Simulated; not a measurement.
# YO6ZrBa2, LDA +U: a self-consistent calculation at fixed positions

Program: an electronic-structure code (development build), plane waves with its own PAW datasets. The cell is a known structure type with other elements put in, at an estimated volume. It was generated, and needn't be a real material.

## Input

Lengths are in Å, energies in eV and positions fractional. Keys for the starting density, mixing and convergence are left out.

```yaml
crystal:
  lattice:
    - [0.0, 5.966864, 0.0]
    - [5.966864, 0.0, 0.0]
    - [2.983432, 2.983432, -4.234059]
  atoms:
    - { symbol: "Y", position: [0.5, 0.5, 0.0] }
    - { symbol: O, position: [0.232, 0.232, 0.536] }
    - { symbol: O, position: [0.768, 0.768, 0.464] }
    - { symbol: Zr, position: [0.0, 0.0, 0.0] }
    - { symbol: Ba, position: [0.75, 0.25, 0.5] }
    - { symbol: Ba, position: [0.25, 0.75, 0.5] }
    - { symbol: O, position: [0.2341, 0.2341, 0.0] }
    - { symbol: O, position: [0.2341, 0.7659, 0.0] }
    - { symbol: O, position: [0.7659, 0.7659, 0.0] }
    - { symbol: O, position: [0.7659, 0.2341, 0.0] }
kpoints:
  mp_grid: { grid: [4, 4, 4], shift: [0.0, 0.0, 0.0] }
magnetization:
  spin_polarized: false
scf:
  occupations: { method: fermi_dirac }
  lower_state_search: "off"
hamiltonian:
  pseudopotentials: { kind: paw }
  xc: lda
  hubbard:
    projectors: all-electron-ortho-atomic
    sites: [{ species: "Y", l: d, u_eff: 5.37 }]
basis:
  ecutwfc: 420
```

## Result

- Free energy: -22725.3065 eV per cell, -2272.5307 eV per atom (its zero depends on the PAW datasets)
- Energy extrapolated to zero smearing: -22725.1962 eV per cell
- Valence electrons: 79
- k-points at the start of the run: 13
- Spin: not polarised

Electrons near each atom are the smooth valence density's integral over a sphere (radii in Å: Y 1.40, O 0.95, Zr 1.40, Ba 1.40). The spheres may overlap, only waves up to 11 Å⁻¹ are summed, and the values aren't ionic charges.

| Atom | Electrons |
|---|---|
| Y 1 | 9.08 |
| O 2 | 5.69 |
| O 3 | 5.69 |
| Zr 4 | 11.32 |
| Ba 5 | 7.35 |
| Ba 6 | 7.35 |
| O 7 | 5.69 |
| O 8 | 5.69 |
| O 9 | 5.69 |
| O 10 | 5.69 |

Eigenvalues of the Hubbard occupation matrices (for one spin):

- Y 1 4d: 0.12 0.12 0.12 0.22 0.22

Long-wave Fourier components of the smooth valence density, as its integral over the cell times exp(-iG·r), in electrons:

| h k l | d, Å | Re | Im |
|---|---|---|---|
| 0 1 0 | 4.878 | 4.40 | 0.00 |
| 0 1 1 | 4.878 | 4.40 | 0.00 |
| 1 0 0 | 4.878 | 4.40 | 0.00 |
| 1 0 1 | 4.878 | 4.40 | 0.00 |
| 0 0 1 | 4.234 | 15.0 | 0.00 |
| 1 1 1 | 4.219 | 14.9 | 0.00 |
| 1 -1 0 | 4.219 | 14.9 | 0.00 |
| 1 1 0 | 2.989 | 9.28 | 0.00 |
| 1 1 2 | 2.989 | 9.28 | 0.00 |
| 1 -1 1 | 2.989 | 9.28 | 0.00 |
| 1 -1 -1 | 2.989 | 9.28 | 0.00 |
| 0 2 1 | 2.983 | 9.19 | 0.00 |
| 2 0 1 | 2.983 | 9.19 | 0.00 |
| 0 1 2 | 2.552 | -0.57 | 0.00 |

This state isn't known to be the ground state.
